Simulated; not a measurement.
# O8Cl2B4Zr2, PBE: a self-consistent calculation at fixed positions

Program: an electronic-structure code (development build), plane waves with its own PAW datasets. The cell is a known structure type with other elements put in, at an estimated volume. It was generated, and needn't be a real material.

## Input

Lengths are in Å, energies in eV and positions fractional. Keys for the starting density, mixing and convergence are left out.

```yaml
crystal:
  lattice:
    - [4.064545, 0.0, 0.0]
    - [1.959527, 6.023666, 0.0]
    - [0.112757, 1.055384, 7.739848]
  atoms:
    - { symbol: O, position: [0.5147, 0.6298, 0.1855] }
    - { symbol: O, position: [0.4853, 0.3702, 0.8145] }
    - { symbol: Cl, position: [0.8544, 0.7972, 0.4576] }
    - { symbol: Cl, position: [0.1456, 0.2028, 0.5424] }
    - { symbol: B, position: [0.842, 0.6482, 0.1468] }
    - { symbol: B, position: [0.158, 0.3518, 0.8532] }
    - { symbol: O, position: [0.0906, 0.4653, 0.1796] }
    - { symbol: O, position: [0.9094, 0.5347, 0.8204] }
    - { symbol: O, position: [0.6314, 0.2337, 0.2105] }
    - { symbol: O, position: [0.3686, 0.7663, 0.7895] }
    - { symbol: O, position: [0.8358, 0.8485, 0.0789] }
    - { symbol: O, position: [0.1642, 0.1515, 0.9211] }
    - { symbol: B, position: [0.4303, 0.4375, 0.196] }
    - { symbol: B, position: [0.5697, 0.5625, 0.804] }
    - { symbol: Zr, position: [0.21005, 0.03378, 0.22147] }
    - { symbol: Zr, position: [0.78995, 0.96622, 0.77853] }
kpoints:
  mp_grid: { grid: [5, 3, 3], shift: [0.5, 0.0, 0.0] }
magnetization:
  spin_polarized: false
scf:
  occupations: { method: fermi_dirac }
  lower_state_search: "off"
hamiltonian:
  pseudopotentials: { kind: paw }
  xc: pbe
basis:
  ecutwfc: 420
```

## Result

- Free energy: -15703.8070 eV per cell, -981.4879 eV per atom (its zero depends on the PAW datasets)
- Energy extrapolated to zero smearing: -15703.6669 eV per cell
- Valence electrons: 98
- k-points at the start of the run: 23
- Spin: not polarised

Electrons near each atom are the smooth valence density's integral over a sphere (radii in Å: O 0.95, Cl 1.28, B 1.15, Zr 1.40). The spheres may overlap, only waves up to 11 Å⁻¹ are summed, and the values aren't ionic charges.

| Atom | Electrons |
|---|---|
| O 1 | 6.07 |
| O 2 | 6.07 |
| Cl 3 | 6.23 |
| Cl 4 | 6.23 |
| B 5 | 6.07 |
| B 6 | 6.07 |
| O 7 | 6.20 |
| O 8 | 6.20 |
| O 9 | 5.94 |
| O 10 | 5.94 |
| O 11 | 5.93 |
| O 12 | 5.93 |
| B 13 | 5.99 |
| B 14 | 5.99 |
| Zr 15 | 9.71 |
| Zr 16 | 9.71 |

Long-wave Fourier components of the smooth valence density, as its integral over the cell times exp(-iG·r), in electrons:

| h k l | d, Å | Re | Im |
|---|---|---|---|
| 0 0 1 | 7.740 | 18.7 | 0.00 |
| 0 1 0 | 5.968 | 4.36 | 0.00 |
| 0 1 1 | 5.069 | -5.30 | 0.00 |
| 0 1 -1 | 4.445 | -3.14 | 0.00 |
| 0 0 2 | 3.870 | -25.8 | 0.00 |
| 1 0 0 | 3.864 | 4.97 | 0.00 |
| 1 1 0 | 3.830 | -6.38 | 0.00 |
| 1 1 1 | 3.516 | -2.06 | 0.00 |
| 1 0 -1 | 3.497 | 1.48 | 0.00 |
| 0 1 2 | 3.468 | 7.16 | 0.00 |
| 1 0 1 | 3.418 | -4.94 | 0.00 |
| 1 1 -1 | 3.356 | 2.41 | 0.00 |
| 0 1 -2 | 3.064 | 3.12 | 0.00 |
| 0 2 0 | 2.984 | 1.46 | 0.00 |

This state isn't known to be the ground state.
